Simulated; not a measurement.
# Li2Ta2O6, B3LYP: a self-consistent calculation at fixed positions

Program: an electronic-structure code (development build), plane waves with its own PAW datasets. The cell matches entry 2101846 of the Crystallography Open Database, at 1.032 times its volume per atom.

## Input

Lengths are in Å, energies in eV and positions fractional. Keys for the starting density, mixing and convergence are left out.

```yaml
crystal:
  lattice:
    - [2.604007, 4.510268, 0.0]
    - [-2.604007, 4.510268, 0.0]
    - [0.0, -3.006845, 4.642479]
  atoms:
    - { symbol: Li, position: [0.2808, 0.2808, 0.8424] }
    - { symbol: Li, position: [0.7808, 0.7808, 0.3424] }
    - { symbol: Ta, position: [0.0009, 0.0009, 0.0027] }
    - { symbol: Ta, position: [0.5009, 0.5009, 0.5027] }
    - { symbol: O, position: [0.11927, 0.3637, 0.2094] }
    - { symbol: O, position: [0.72643, 0.11927, 0.2094] }
    - { symbol: O, position: [0.3637, 0.72643, 0.2094] }
    - { symbol: O, position: [0.22643, 0.8637, 0.7094] }
    - { symbol: O, position: [0.8637, 0.61927, 0.7094] }
    - { symbol: O, position: [0.61927, 0.22643, 0.7094] }
kpoints:
  mp_grid: { grid: [3, 3, 2], shift: [0, 0, 0] }
magnetization:
  spin_polarized: false
scf:
  occupations: { method: fermi_dirac }
hamiltonian:
  pseudopotentials: { kind: paw }
  xc: b3lyp
basis:
  ecutwfc: 420
```

## Result

The hybrid ran on the mesh above. Its free energy and density were then corrected to a 4×4×4 mesh, by adding the change that a BLYP run showed between the two meshes.

- Free energy: -23730.5337 eV per cell, -2373.0534 eV per atom (its zero depends on the PAW datasets)
- Valence electrons: 68
- k-points at the start of the run: 8
- Spin: not polarised

Electrons near each atom are the smooth valence density's integral over a sphere (radii in Å: Li 1.40, Ta 1.40, O 0.95). The spheres may overlap, only waves up to 11 Å⁻¹ are summed, and the values aren't ionic charges.

| Atom | Electrons |
|---|---|
| Li 1 | 3.13 |
| Li 2 | 3.13 |
| Ta 3 | 11.68 |
| Ta 4 | 11.68 |
| O 5 | 5.83 |
| O 6 | 5.83 |
| O 7 | 5.83 |
| O 8 | 5.83 |
| O 9 | 5.83 |
| O 10 | 5.83 |

Long-wave Fourier components of the smooth valence density, as its integral over the cell times exp(-iG·r), in electrons:

| h k l | d, Å | Re | Im |
|---|---|---|---|
| 0 1 -1 | 3.786 | 16.1 | -3.22 |
| 1 0 -1 | 3.786 | 16.1 | -3.22 |
| 1 1 0 | 3.786 | 16.1 | 3.22 |
| 0 1 1 | 2.756 | 10.1 | -3.21 |
| 1 0 1 | 2.756 | 10.1 | -3.21 |
| 1 1 -2 | 2.756 | 10.1 | 3.21 |
| 1 2 -1 | 2.604 | 2.63 | 0.00 |
| 1 -1 0 | 2.604 | 2.63 | 0.00 |
| 2 1 -1 | 2.604 | 2.63 | 0.00 |
| 0 0 2 | 2.321 | -11.5 | -8.14 |
| 1 2 -2 | 2.271 | -16.6 | 4.36 |
| 1 2 0 | 2.271 | 16.6 | 4.36 |
| 2 1 0 | 2.271 | -16.6 | -4.36 |
| 2 1 -2 | 2.271 | 16.6 | -4.36 |

This state isn't known to be the ground state.
